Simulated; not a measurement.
# YbP, PBE: a self-consistent calculation at fixed positions

Program: an electronic-structure code (development build), plane waves with its own PAW datasets. The cell matches entry 1539819 of the Crystallography Open Database, at 0.979 times its volume per atom.

## Input

Lengths are in Å, energies in eV and positions fractional. Keys for the starting density, mixing and convergence are left out.

```yaml
crystal:
  lattice:
    - [0.0, 2.756263, 2.756263]
    - [2.756263, 0.0, 2.756263]
    - [2.756263, 2.756263, 0.0]
  atoms:
    - { symbol: Yb, position: [0.5, 0.5, 0.5] }
    - { symbol: P, position: [0.0, 0.0, 0.0] }
kpoints:
  mp_grid: { grid: [6, 6, 6], shift: [0.0, 0.0, 0.0] }
magnetization:
  spin_polarized: false
scf:
  occupations: { method: fermi_dirac }
  lower_state_search: "off"
hamiltonian:
  pseudopotentials: { kind: paw }
  xc: pbe
basis:
  ecutwfc: 420
```

## Result

- Free energy: -14553.1310 eV per cell, -7276.5655 eV per atom (its zero depends on the PAW datasets)
- Energy extrapolated to zero smearing: -14553.0649 eV per cell
- Valence electrons: 29
- k-points at the start of the run: 16
- Spin: not polarised

Electrons near each atom are the smooth valence density's integral over a sphere (radii in Å: Yb 1.40, P 1.39). The spheres may overlap, only waves up to 11 Å⁻¹ are summed, and the values aren't ionic charges.

| Atom | Electrons |
|---|---|
| Yb 1 | 22.12 |
| P 2 | 4.65 |

Long-wave Fourier components of the smooth valence density, as its integral over the cell times exp(-iG·r), in electrons:

| h k l | d, Å | Re | Im |
|---|---|---|---|
| 0 0 1 | 3.183 | -14.9 | 0.00 |
| 0 1 0 | 3.183 | -14.9 | 0.00 |
| 1 0 0 | 3.183 | -14.9 | 0.00 |
| 1 1 1 | 3.183 | -14.9 | 0.00 |
| 0 1 1 | 2.756 | 17.0 | 0.00 |
| 1 0 1 | 2.756 | 17.0 | 0.00 |
| 1 1 0 | 2.756 | 17.0 | 0.00 |
| 0 1 -1 | 1.949 | 11.7 | 0.00 |
| 1 0 -1 | 1.949 | 11.7 | 0.00 |
| 1 1 2 | 1.949 | 11.7 | 0.00 |
| 1 2 1 | 1.949 | 11.7 | 0.00 |
| 1 -1 0 | 1.949 | 11.7 | 0.00 |
| 2 1 1 | 1.949 | 11.7 | 0.00 |
| 0 1 2 | 1.662 | -9.50 | 0.00 |

This state isn't known to be the ground state.
